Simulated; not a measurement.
# H2O4In2, PBE: a self-consistent calculation at fixed positions

Program: an electronic-structure code (development build), plane waves with its own PAW datasets. The cell is strained, with displaced atoms. It was generated, and needn't be a real material.

## Input

Lengths are in Å, energies in eV and positions fractional. Keys for the starting density, mixing and convergence are left out.

```yaml
crystal:
  lattice:
    - [5.083822, -0.046601, 0.033719]
    - [-0.040399, 4.496818, 0.028067]
    - [0.020962, 0.020127, 3.264478]
  atoms:
    - { symbol: H, position: [0.516743, 0.207819, 0.017472] }
    - { symbol: H, position: [0.007682, 0.784932, 0.511593] }
    - { symbol: O, position: [0.634933, 0.017647, 0.002475] }
    - { symbol: O, position: [0.139846, 0.984224, 0.509147] }
    - { symbol: O, position: [0.35274, 0.475439, 0.997365] }
    - { symbol: O, position: [0.856756, 0.529334, 0.48095] }
    - { symbol: In, position: [0.995533, 0.249926, 0.008568] }
    - { symbol: In, position: [0.499587, 0.72452, 0.515403] }
kpoints:
  mp_grid: { grid: [4, 4, 6], shift: [0.5, 0.0, 0.0] }
magnetization:
  spin_polarized: false
scf:
  occupations: { method: fermi_dirac, width: 0.037 }
  lower_state_search: "off"
hamiltonian:
  pseudopotentials: { kind: paw }
  xc: pbe
basis:
  ecutwfc: 420
```

## Result

- Free energy: -13497.6384 eV per cell, -1687.2048 eV per atom (its zero depends on the PAW datasets)
- Energy extrapolated to zero smearing: -13497.6384 eV per cell
- Valence electrons: 52
- k-points at the start of the run: 48
- Spin: not polarised

Electrons near each atom are the smooth valence density's integral over a sphere (radii in Å: H 0.66, O 0.95, In 1.40). The spheres may overlap, only waves up to 11 Å⁻¹ are summed, and the values aren't ionic charges.

| Atom | Electrons |
|---|---|
| H 1 | 0.92 |
| H 2 | 0.86 |
| O 3 | 5.87 |
| O 4 | 5.83 |
| O 5 | 5.78 |
| O 6 | 5.77 |
| In 7 | 11.80 |
| In 8 | 11.83 |

Long-wave Fourier components of the smooth valence density, as the integral over the cell of the density times exp(-iG·r), in electrons:

| h k l | d, Å | Re | Im |
|---|---|---|---|
| 1 0 0 | 5.083 | -0.01 | 0.09 |
| 0 1 0 | 4.496 | -1.20 | -0.02 |
| 1 -1 0 | 3.399 | 1.27 | 13.7 |
| 1 1 0 | 3.337 | 0.94 | -13.5 |
| 0 0 1 | 3.264 | 0.07 | 0.03 |
| 1 0 1 | 2.763 | 2.97 | -1.13 |
| 1 0 -1 | 2.730 | 1.49 | 1.11 |
| 0 1 1 | 2.657 | 0.04 | -16.1 |
| 0 1 -1 | 2.626 | 2.01 | -16.8 |
| 2 0 0 | 2.541 | 10.6 | 0.12 |
| 1 -1 -1 | 2.355 | -1.28 | 11.0 |
| 1 1 1 | 2.355 | -1.07 | 11.9 |
| 1 -1 1 | 2.353 | -2.23 | 12.1 |
| 1 1 -1 | 2.313 | -1.28 | 10.4 |

This state isn't known to be the ground state.
